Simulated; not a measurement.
# Ce2B12, LDA: a self-consistent calculation at fixed positions

Program: an electronic-structure code (development build), plane waves with its own PAW datasets. The cell is strained, with displaced atoms. It was generated, and needn't be a real material.

## Input

Lengths are in Å, energies in eV and positions fractional. Keys for the starting density, mixing and convergence are left out.

```yaml
crystal:
  lattice:
    - [8.164979, -0.045229, -0.046127]
    - [-0.022614, 4.270992, 0.032395]
    - [-0.023064, 0.032395, 4.068491]
  atoms:
    - { symbol: Ce, position: [0.261847, 0.522769, 0.494134] }
    - { symbol: Ce, position: [0.745911, 0.498009, 0.464372] }
    - { symbol: B, position: [0.004869, 0.98795, 0.329586] }
    - { symbol: B, position: [0.509044, 0.993918, 0.281923] }
    - { symbol: B, position: [0.00641, 0.025848, 0.678529] }
    - { symbol: B, position: [0.492798, 0.032163, 0.705084] }
    - { symbol: B, position: [0.155019, 0.977129, 0.968216] }
    - { symbol: B, position: [0.626288, 0.004789, 0.051869] }
    - { symbol: B, position: [0.364058, 0.021425, 0.017161] }
    - { symbol: B, position: [0.842323, 0.998514, 0.963343] }
    - { symbol: B, position: [0.987492, 0.298687, 0.012393] }
    - { symbol: B, position: [0.499189, 0.253502, 0.01648] }
    - { symbol: B, position: [0.003156, 0.68924, 0.01016] }
    - { symbol: B, position: [0.494742, 0.688508, 0.048882] }
kpoints:
  mp_grid: { grid: [3, 4, 5], shift: [0.0, 0.0, 0.5] }
magnetization:
  spin_polarized: false
scf:
  occupations: { method: fermi_dirac }
  lower_state_search: "off"
hamiltonian:
  pseudopotentials: { kind: paw }
  xc: lda
basis:
  ecutwfc: 420
```

## Result

- Free energy: -14593.3745 eV per cell, -1042.3839 eV per atom (its zero depends on the PAW datasets)
- Energy extrapolated to zero smearing: -14593.1892 eV per cell
- Valence electrons: 60
- k-points at the start of the run: 31
- Spin: not polarised

Electrons near each atom are the smooth valence density's integral over a sphere (radii in Å: Ce 1.40, B 1.15). The spheres may overlap, only waves up to 11 Å⁻¹ are summed, and the values aren't ionic charges.

| Atom | Electrons |
|---|---|
| Ce 1 | 9.31 |
| Ce 2 | 9.31 |
| B 3 | 3.52 |
| B 4 | 4.48 |
| B 5 | 3.73 |
| B 6 | 3.56 |
| B 7 | 3.35 |
| B 8 | 4.25 |
| B 9 | 4.04 |
| B 10 | 3.21 |
| B 11 | 3.35 |
| B 12 | 4.33 |
| B 13 | 3.32 |
| B 14 | 3.41 |

Long-wave Fourier components of the smooth valence density, as the integral over the cell of the density times exp(-iG·r), in electrons:

| h k l | d, Å | Re | Im |
|---|---|---|---|
| 1 0 0 | 8.164 | -1.73 | -0.17 |
| 0 1 0 | 4.270 | 0.08 | 0.16 |
| 2 0 0 | 4.082 | 0.53 | 0.67 |
| 0 0 1 | 4.068 | -0.63 | -2.98 |
| 1 -1 0 | 3.801 | -1.72 | -0.81 |
| 1 1 0 | 3.768 | 0.79 | 0.35 |
| 1 0 -1 | 3.657 | -2.26 | -1.54 |
| 1 0 1 | 3.625 | 0.90 | 1.73 |
| 0 1 1 | 2.968 | 11.6 | 0.53 |
| 2 -1 0 | 2.967 | 11.3 | 0.36 |
| 2 1 0 | 2.935 | 11.9 | -2.02 |
| 0 1 -1 | 2.923 | 9.77 | -2.03 |
| 2 0 -1 | 2.898 | 11.1 | -0.20 |
| 2 0 1 | 2.865 | 9.78 | 0.05 |

This state isn't known to be the ground state. Spin polarisation was switched off, and a magnetic state may lie much lower.
